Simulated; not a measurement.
# F6NiPt, r2SCAN: a self-consistent calculation at fixed positions

Program: an electronic-structure code (development build), plane waves with its own PAW datasets. The cell is a crystal's, with a point defect. It was generated, and needn't be a real material.

## Input

Lengths are in Å, energies in eV and positions fractional. Keys for the starting density, mixing and convergence are left out.

```yaml
crystal:
  lattice:
    - [4.980405, -0.111963, 0.027701]
    - [-2.587165, 4.465423, -0.062117]
    - [-2.496902, 1.474244, 4.657176]
  atoms:
    - { symbol: F, position: [0.507935, 0.505725, 0.49461] }
    - { symbol: Ni, position: [0.206911, 0.092199, 0.723275], spin: 2.0 }
    - { symbol: F, position: [0.874005, 0.365977, 0.765502] }
    - { symbol: F, position: [0.646123, 0.74614, 0.756341] }
    - { symbol: F, position: [0.737811, 0.880815, 0.271576] }
    - { symbol: F, position: [0.123061, 0.639663, 0.217713] }
    - { symbol: F, position: [0.412312, 0.21087, 0.308156] }
    - { symbol: Pt, position: [0.025642, 0.030209, 0.043777] }
kpoints:
  mp_grid: { grid: [5, 4, 4], shift: [0.0, 0.0, 0.5] }
magnetization:
  spin_polarized: true
scf:
  occupations: { method: fermi_dirac }
hamiltonian:
  pseudopotentials: { kind: paw }
  xc: r2scan
total_charge: 2
basis:
  ecutwfc: 500
```

## Result

- Free energy: -23235.7132 eV per cell, -2904.4642 eV per atom (its zero depends on the PAW datasets)
- Energy extrapolated to zero smearing: -23235.6594 eV per cell
- Valence electrons: 76
- k-points at the start of the run: 40
- Spin: collinear
- Total spin moment of the cell: about 4.0 μB

Electrons near each atom are the smooth valence density's integral over a sphere (radii in Å: F 0.96, Ni 1.38, Pt 1.40). The spheres may overlap, only waves up to 11 Å⁻¹ are summed, and the values aren't ionic charges. The spin moments are the program's own, from other spheres that don't overlap.

| Atom | Electrons | Spin moment, μB |
|---|---|---|
| F 1 | 6.37 | 0.80 |
| Ni 2 | 16.77 | 1.54 |
| F 3 | 6.55 | 0.20 |
| F 4 | 6.50 | 0.21 |
| F 5 | 6.54 | 0.01 |
| F 6 | 6.48 | 0.34 |
| F 7 | 6.58 | 0.29 |
| Pt 8 | 17.10 | 0.41 |

Long-wave Fourier components of the smooth valence density, as its integral over the cell times exp(-iG·r), in electrons:

| h k l | d, Å | Re | Im |
|---|---|---|---|
| 0 0 1 | 4.686 | 3.77 | 5.56 |
| 0 1 0 | 4.230 | 17.3 | -5.99 |
| 1 -1 -1 | 4.191 | -2.37 | -3.24 |
| 1 0 0 | 4.069 | 10.2 | -8.26 |
| 1 -1 0 | 3.774 | 27.5 | -7.08 |
| 0 1 1 | 3.697 | 21.8 | 3.94 |
| 1 0 -1 | 3.642 | 16.3 | -2.16 |
| 0 1 -1 | 2.777 | 2.65 | -1.84 |
| 1 -1 -2 | 2.724 | 6.23 | 9.49 |
| 1 0 1 | 2.707 | 19.2 | 2.71 |
| 1 -2 -1 | 2.580 | -5.06 | -1.47 |
| 2 -1 -1 | 2.488 | -6.44 | 3.65 |
| 1 1 0 | 2.482 | -0.81 | -11.4 |
| 1 -1 1 | 2.394 | 3.81 | 8.69 |

This state isn't known to be the ground state.
